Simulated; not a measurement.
# AuPt3, a composed functional: a self-consistent calculation at fixed positions

Program: an electronic-structure code (development build), plane waves with its own PAW datasets. The cell is a known structure type with other elements put in, then strained and with its atoms displaced. It was generated, and needn't be a real material.

## Input

Lengths are in Å, energies in eV and positions fractional. Keys for the starting density, mixing and convergence are left out.

```yaml
crystal:
  lattice:
    - [3.828824, -2.6e-05, -0.028885]
    - [-2.6e-05, 3.851687, 0.01696]
    - [-0.028885, 0.01696, 3.862518]
  atoms:
    - { symbol: Au, position: [0.022542, 0.995172, 0.997772] }
    - { symbol: Pt, position: [0.018163, 0.503151, 0.522523] }
    - { symbol: Pt, position: [0.485016, 0.004378, 0.492729] }
    - { symbol: Pt, position: [0.467527, 0.510149, 0.049136] }
kpoints:
  mp_grid: { grid: [3, 3, 3], shift: [0, 0, 0] }
magnetization:
  spin_polarized: false
scf:
  occupations: { method: fermi_dirac }
hamiltonian:
  pseudopotentials: { kind: paw }
  xc: { exchange: pbe, correlation: pbe, exx: { coeff: 0.155 } }
basis:
  ecutwfc: 420
```

## Result

The hybrid ran on the mesh above. Its free energy and density were then corrected to a 5×5×5 mesh, by adding the change that a PBE run showed between the two meshes.

- Free energy: -50715.4270 eV per cell, -12678.8568 eV per atom (its zero depends on the PAW datasets)
- Valence electrons: 73
- k-points at the start of the run: 14
- Spin: not polarised

Electrons near each atom are the smooth valence density's integral over a sphere (radii in Å: Au 1.40, Pt 1.40). The spheres may overlap, only waves up to 11 Å⁻¹ are summed, and the values aren't ionic charges.

| Atom | Electrons |
|---|---|
| Au 1 | 18.34 |
| Pt 2 | 17.32 |
| Pt 3 | 17.33 |
| Pt 4 | 17.37 |

Long-wave Fourier components of the smooth valence density, as its integral over the cell times exp(-iG·r), in electrons:

| h k l | d, Å | Re | Im |
|---|---|---|---|
| 0 0 1 | 3.862 | 0.43 | -2.54 |
| 0 1 0 | 3.852 | 0.93 | 1.16 |
| 1 0 0 | 3.829 | 1.02 | -7.32 |
| 1 0 -1 | 2.740 | 1.98 | -6.32 |
| 0 1 1 | 2.739 | 1.38 | 2.32 |
| 1 1 0 | 2.715 | 0.78 | 0.85 |
| 0 1 -1 | 2.715 | 1.08 | -0.30 |
| 1 -1 0 | 2.715 | 0.44 | 0.52 |
| 1 0 1 | 2.699 | 1.02 | 3.51 |
| 1 -1 -1 | 2.239 | 29.9 | 3.55 |
| 1 1 -1 | 2.226 | 30.3 | 2.46 |
| 1 1 1 | 2.217 | 30.4 | -3.27 |
| 1 -1 1 | 2.204 | 30.2 | -2.10 |
| 0 0 2 | 1.931 | 23.2 | -4.42 |

This state isn't known to be the ground state.
